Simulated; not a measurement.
# Fe4O9P2, a composed functional: a self-consistent calculation at fixed positions

Program: an electronic-structure code (development build), plane waves with its own PAW datasets. The cell is a crystal's, with a point defect. It was generated, and needn't be a real material.

## Input

Lengths are in Å, energies in eV and positions fractional. Keys for the starting density, mixing and convergence are left out.

```yaml
crystal:
  lattice:
    - [1.97382, 3.672366, 3.094835]
    - [1.95719, -3.792623, 3.246257]
    - [3.237382, 0.136305, -6.298157]
  atoms:
    - { symbol: Fe, position: [0.493002, 0.505021, 0.006191] }
    - { symbol: Fe, position: [0.985993, 0.010217, 0.503526] }
    - { symbol: Fe, position: [0.003223, 0.503667, 0.495475] }
    - { symbol: Fe, position: [0.990602, 0.512597, 0.006305] }
    - { symbol: O, position: [0.316869, 0.804349, 0.622614] }
    - { symbol: O, position: [0.696797, 0.189233, 0.877369] }
    - { symbol: O, position: [0.680425, 0.204764, 0.392836] }
    - { symbol: O, position: [0.314312, 0.819012, 0.126651] }
    - { symbol: O, position: [0.782684, 0.805968, 0.603655] }
    - { symbol: O, position: [0.218928, 0.206235, 0.399682] }
    - { symbol: O, position: [0.304713, 0.272677, 0.101624] }
    - { symbol: O, position: [0.119157, 0.385988, 0.755259] }
    - { symbol: O, position: [0.876355, 0.607835, 0.241355] }
    - { symbol: P, position: [0.389615, 0.120639, 0.263623] }
    - { symbol: P, position: [0.634218, 0.866863, 0.750645] }
kpoints:
  mp_grid: { grid: [4, 4, 3], shift: [0.0, 0.0, 0.0] }
magnetization:
  spin_polarized: false
scf:
  occupations: { method: tetrahedron }
  lower_state_search: "off"
hamiltonian:
  pseudopotentials: { kind: paw }
  xc: { exchange: slater, correlation: pbe }
basis:
  ecutwfc: 420
```

## Result

- Free energy: -23910.9186 eV per cell, -1594.0612 eV per atom (its zero depends on the PAW datasets)
- Valence electrons: 128
- k-points at the start of the run: 26
- Spin: not polarised

Electrons near each atom are the smooth valence density's integral over a sphere (radii in Å: Fe 1.40, O 0.95, P 1.39). The spheres may overlap, only waves up to 11 Å⁻¹ are summed, and the values aren't ionic charges.

| Atom | Electrons |
|---|---|
| Fe 1 | 15.98 |
| Fe 2 | 15.94 |
| Fe 3 | 16.15 |
| Fe 4 | 16.15 |
| O 5 | 5.80 |
| O 6 | 5.77 |
| O 7 | 5.97 |
| O 8 | 5.89 |
| O 9 | 5.95 |
| O 10 | 5.92 |
| O 11 | 5.75 |
| O 12 | 5.54 |
| O 13 | 5.58 |
| P 14 | 10.64 |
| P 15 | 8.54 |

Long-wave Fourier components of the smooth valence density, as the integral over the cell of the density times exp(-iG·r), in electrons:

| h k l | d, Å | Re | Im |
|---|---|---|---|
| 0 0 1 | 6.069 | -4.67 | -4.06 |
| 0 1 -1 | 4.919 | -24.1 | -4.06 |
| 0 1 0 | 4.890 | -21.3 | -4.65 |
| 1 0 0 | 4.821 | 22.6 | -3.35 |
| 1 0 -1 | 4.725 | -22.5 | -6.04 |
| 1 -1 0 | 3.730 | -6.05 | 0.15 |
| 1 1 -1 | 3.728 | 5.00 | -2.90 |
| 0 1 -2 | 3.242 | -39.7 | -2.62 |
| 1 0 1 | 3.234 | -30.0 | -2.57 |
| 0 1 1 | 3.217 | -30.5 | 0.93 |
| 1 -1 1 | 3.214 | -17.8 | -4.86 |
| 1 1 0 | 3.197 | -11.4 | 2.89 |
| 1 1 -2 | 3.157 | 15.9 | -0.10 |
| 1 0 -2 | 3.149 | 30.0 | -1.15 |

This state isn't known to be the ground state. Spin polarisation was switched off, and a magnetic state may lie much lower.
